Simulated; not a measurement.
# C4K2Cu2Rh, r2SCAN +U: a self-consistent calculation at fixed positions

Program: an electronic-structure code (development build), plane waves with its own PAW datasets. The cell is a crystal's, with a point defect. It was generated, and needn't be a real material.

## Input

Lengths are in Å, energies in eV and positions fractional. Keys for the starting density, mixing and convergence are left out.

```yaml
crystal:
  lattice:
    - [5.166256, 0.057263, 0.042676]
    - [0.057263, 5.034357, 0.023526]
    - [0.066127, 0.036453, 7.892482]
  atoms:
    - { symbol: C, position: [0.12668, 0.494071, 0.495598] }
    - { symbol: C, position: [0.509019, 0.116148, 0.990414] }
    - { symbol: C, position: [0.87828, 0.499491, 0.496025] }
    - { symbol: C, position: [0.494179, 0.871532, 0.000185] }
    - { symbol: K, position: [0.996094, 0.997882, 0.254849] }
    - { symbol: K, position: [0.001496, 0.010872, 0.741231] }
    - { symbol: Cu, position: [0.496253, 0.507915, 0.005632] }
    - { symbol: Cu, position: [0.493468, 0.51126, 0.504217] }
    - { symbol: Rh, position: [0.995038, 0.509281, 0.070601] }
kpoints:
  mp_grid: { grid: [4, 4, 3], shift: [0.5, 0.5, 0.0] }
magnetization:
  spin_polarized: false
scf:
  occupations: { method: fermi_dirac }
  lower_state_search: "off"
hamiltonian:
  pseudopotentials: { kind: paw }
  xc: r2scan
  hubbard:
    projectors: all-electron-ortho-atomic
    sites: [{ species: C, l: p, u_eff: 2.36 }]
total_charge: -2
basis:
  ecutwfc: 500
```

## Result

- Free energy: -23745.6157 eV per cell, -2638.4017 eV per atom (its zero depends on the PAW datasets)
- Energy extrapolated to zero smearing: -23745.5775 eV per cell
- Valence electrons: 91
- k-points at the start of the run: 24
- Spin: not polarised

Electrons near each atom are the smooth valence density's integral over a sphere (radii in Å: C 1.06, K 1.40, Cu 1.40, Rh 1.40). The spheres may overlap, only waves up to 11 Å⁻¹ are summed, and the values aren't ionic charges.

| Atom | Electrons |
|---|---|
| C 1 | 4.23 |
| C 2 | 4.29 |
| C 3 | 4.18 |
| C 4 | 4.38 |
| K 5 | 7.93 |
| K 6 | 7.85 |
| Cu 7 | 19.02 |
| Cu 8 | 18.76 |
| Rh 9 | 16.22 |

Eigenvalues of the Hubbard occupation matrices (for one spin):

- C 1 2p: 0.52 0.56 0.66
- C 2 2p: 0.52 0.53 0.66
- C 3 2p: 0.52 0.55 0.66
- C 4 2p: 0.52 0.53 0.66

Long-wave Fourier components of the smooth valence density, as its integral over the cell times exp(-iG·r), in electrons:

| h k l | d, Å | Re | Im |
|---|---|---|---|
| 0 0 1 | 7.891 | 13.8 | -7.01 |
| 1 0 0 | 5.165 | -7.58 | -0.56 |
| 0 1 0 | 5.033 | -36.7 | 2.57 |
| 1 0 1 | 4.354 | 1.51 | -5.22 |
| 1 0 -1 | 4.289 | 0.74 | 6.80 |
| 0 1 1 | 4.261 | -1.05 | 6.85 |
| 0 1 -1 | 4.226 | -3.01 | -5.46 |
| 0 0 2 | 3.946 | 40.1 | -11.7 |
| 1 1 0 | 3.646 | 22.6 | -0.90 |
| 1 -1 0 | 3.565 | 22.2 | 2.53 |
| 1 1 1 | 3.333 | -10.3 | 5.09 |
| 1 1 -1 | 3.287 | -11.5 | -4.50 |
| 1 -1 1 | 3.255 | -11.7 | 3.23 |
| 1 -1 -1 | 3.243 | -10.5 | -6.16 |

This state isn't known to be the ground state.
